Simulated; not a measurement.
# Gd4In2Ge4, a composed functional: a self-consistent calculation at fixed positions

Program: an electronic-structure code (development build), plane waves with its own PAW datasets. The cell is a slab in vacuum. It was generated, and needn't be a real material.

## Input

Lengths are in Å, energies in eV and positions fractional. Keys for the starting density, mixing and convergence are left out.

```yaml
crystal:
  lattice:
    - [4.214313, 0.0, 0.0]
    - [0.035556, -7.293183, 0.0]
    - [0.0, 0.0, 23.27674041]
  atoms:
    - { symbol: Gd, position: [0.517654, 0.676776, 0.53974482] }
    - { symbol: Gd, position: [0.545171, 0.191142, 0.59671442] }
    - { symbol: Gd, position: [0.581845, 0.3642, 0.42871458] }
    - { symbol: Gd, position: [0.458778, 0.851499, 0.38073107] }
    - { symbol: In, position: [0.991853, 0.010604, 0.48863931] }
    - { symbol: In, position: [0.0157, 0.563403, 0.6348286] }
    - { symbol: Ge, position: [0.038935, 0.830408, 0.59978539] }
    - { symbol: Ge, position: [0.031315, 0.412379, 0.51692278] }
    - { symbol: Ge, position: [0.035459, 0.103864, 0.36517141] }
    - { symbol: Ge, position: [0.022445, 0.634831, 0.43910239] }
kpoints:
  mp_grid: { grid: [4, 3, 1], shift: [0.5, 0.0, 0.0] }
magnetization:
  spin_polarized: false
scf:
  occupations: { method: fermi_dirac }
  lower_state_search: "off"
hamiltonian:
  pseudopotentials: { kind: paw }
  xc: { exchange: { slater: 0.48, rpbe: 0.52 }, correlation: lyp }
efield:
  axis: 3
  dipole_correction: true
basis:
  ecutwfc: 420
```

## Result

- Free energy: -64736.6270 eV per cell, -6473.6627 eV per atom (its zero depends on the PAW datasets)
- Energy extrapolated to zero smearing: -64734.9289 eV per cell
- Valence electrons: 154
- k-points at the start of the run: 6
- Spin: not polarised

Electrons near each atom are the smooth valence density's integral over a sphere (radii in Å: Gd 1.40, In 1.40, Ge 1.40). The spheres may overlap, only waves up to 11 Å⁻¹ are summed, and the values aren't ionic charges.

| Atom | Electrons |
|---|---|
| Gd 1 | 16.02 |
| Gd 2 | 15.75 |
| Gd 3 | 15.91 |
| Gd 4 | 15.95 |
| In 5 | 11.47 |
| In 6 | 11.80 |
| Ge 7 | 13.41 |
| Ge 8 | 13.17 |
| Ge 9 | 12.91 |
| Ge 10 | 13.17 |

Long-wave Fourier components of the smooth valence density, as its integral over the cell times exp(-iG·r), in electrons:

| h k l | d, Å | Re | Im |
|---|---|---|---|
| 0 0 1 | 23.277 | -129 | -2.52 |
| 0 0 2 | 11.638 | 69.5 | 2.80 |
| 0 0 3 | 7.759 | -6.28 | -0.40 |
| 0 1 0 | 7.293 | -4.50 | 10.4 |
| 0 1 1 | 6.960 | 3.81 | -20.0 |
| 0 1 -1 | 6.960 | 10.6 | 2.61 |
| 0 1 2 | 6.180 | -8.71 | 16.3 |
| 0 1 -2 | 6.180 | -18.1 | -7.50 |
| 0 0 4 | 5.819 | -31.9 | -2.92 |
| 0 1 3 | 5.314 | 14.6 | 0.10 |
| 0 1 -3 | 5.314 | 22.2 | 0.62 |
| 0 0 5 | 4.655 | 35.9 | 4.60 |
| 0 1 4 | 4.549 | -15.2 | -18.0 |
| 0 1 -4 | 4.549 | -20.4 | 11.1 |

This state isn't known to be the ground state.
